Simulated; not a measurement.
# Co2HgC6N6, PBE: a self-consistent calculation at fixed positions

Program: an electronic-structure code (development build), plane waves with its own PAW datasets. The cell is a known structure type with other elements put in, then strained and with its atoms displaced. It was generated, and needn't be a real material.

## Input

Lengths are in Å, energies in eV and positions fractional. Keys for the starting density, mixing and convergence are left out.

```yaml
crystal:
  lattice:
    - [0.031013, 5.27124, 5.329367]
    - [5.202831, 0.058571, 5.301809]
    - [5.183279, 5.22413, 0.078123]
  atoms:
    - { symbol: Co, position: [0.496006, 0.499879, 0.482707] }
    - { symbol: Co, position: [0.256169, 0.259925, 0.252901] }
    - { symbol: Hg, position: [0.998415, 0.002116, 0.997109] }
    - { symbol: C, position: [0.806764, 0.187207, 0.183986] }
    - { symbol: C, position: [0.808156, 0.199793, 0.812725] }
    - { symbol: C, position: [0.182562, 0.812315, 0.816022] }
    - { symbol: C, position: [0.205382, 0.801163, 0.193331] }
    - { symbol: C, position: [0.803028, 0.820827, 0.182166] }
    - { symbol: C, position: [0.197215, 0.182365, 0.80612] }
    - { symbol: "N", position: [0.692247, 0.318462, 0.308582] }
    - { symbol: "N", position: [0.692692, 0.32834, 0.677897] }
    - { symbol: "N", position: [0.32485, 0.679307, 0.688739] }
    - { symbol: "N", position: [0.302008, 0.692239, 0.313006] }
    - { symbol: "N", position: [0.698314, 0.693794, 0.315341] }
    - { symbol: "N", position: [0.303241, 0.314231, 0.694956] }
kpoints:
  mp_grid: { grid: [3, 3, 3], shift: [0.5, 0.5, 0.5] }
magnetization:
  spin_polarized: false
scf:
  occupations: { method: fermi_dirac }
  lower_state_search: "off"
hamiltonian:
  pseudopotentials: { kind: paw }
  xc: pbe
basis:
  ecutwfc: 420
```

## Result

- Free energy: -27850.2707 eV per cell, -1856.6847 eV per atom (its zero depends on the PAW datasets)
- Energy extrapolated to zero smearing: -27849.9579 eV per cell
- Valence electrons: 108
- k-points at the start of the run: 14
- Spin: not polarised

Electrons near each atom are the smooth valence density's integral over a sphere (radii in Å: Co 1.39, Hg 1.40, C 1.06, N 1.02). The spheres may overlap, only waves up to 11 Å⁻¹ are summed, and the values aren't ionic charges.

| Atom | Electrons |
|---|---|
| Co 1 | 17.40 |
| Co 2 | 15.68 |
| Hg 3 | 19.91 |
| C 4 | 4.18 |
| C 5 | 4.22 |
| C 6 | 4.12 |
| C 7 | 4.78 |
| C 8 | 4.45 |
| C 9 | 4.33 |
| N 10 | 5.00 |
| N 11 | 4.95 |
| N 12 | 4.87 |
| N 13 | 5.43 |
| N 14 | 5.11 |
| N 15 | 5.06 |

Long-wave Fourier components of the smooth valence density, as its integral over the cell times exp(-iG·r), in electrons:

| h k l | d, Å | Re | Im |
|---|---|---|---|
| 1 1 1 | 6.096 | 2.29 | 13.8 |
| 1 0 0 | 6.048 | -1.35 | -15.4 |
| 0 1 0 | 6.006 | -2.35 | -15.3 |
| 0 0 1 | 5.976 | -0.85 | -16.7 |
| 1 1 0 | 5.276 | 36.0 | 1.21 |
| 1 0 1 | 5.218 | 35.7 | 3.07 |
| 0 1 1 | 5.177 | 36.6 | 2.04 |
| 2 1 1 | 3.748 | 34.2 | 0.81 |
| 1 2 1 | 3.713 | 36.0 | -1.14 |
| 1 1 2 | 3.679 | 35.5 | 1.81 |
| 1 0 -1 | 3.678 | 35.6 | -1.56 |
| 0 1 -1 | 3.673 | 35.9 | -1.97 |
| 1 -1 0 | 3.671 | 35.9 | 1.08 |
| 2 2 1 | 3.199 | -1.70 | -15.0 |

This state isn't known to be the ground state.
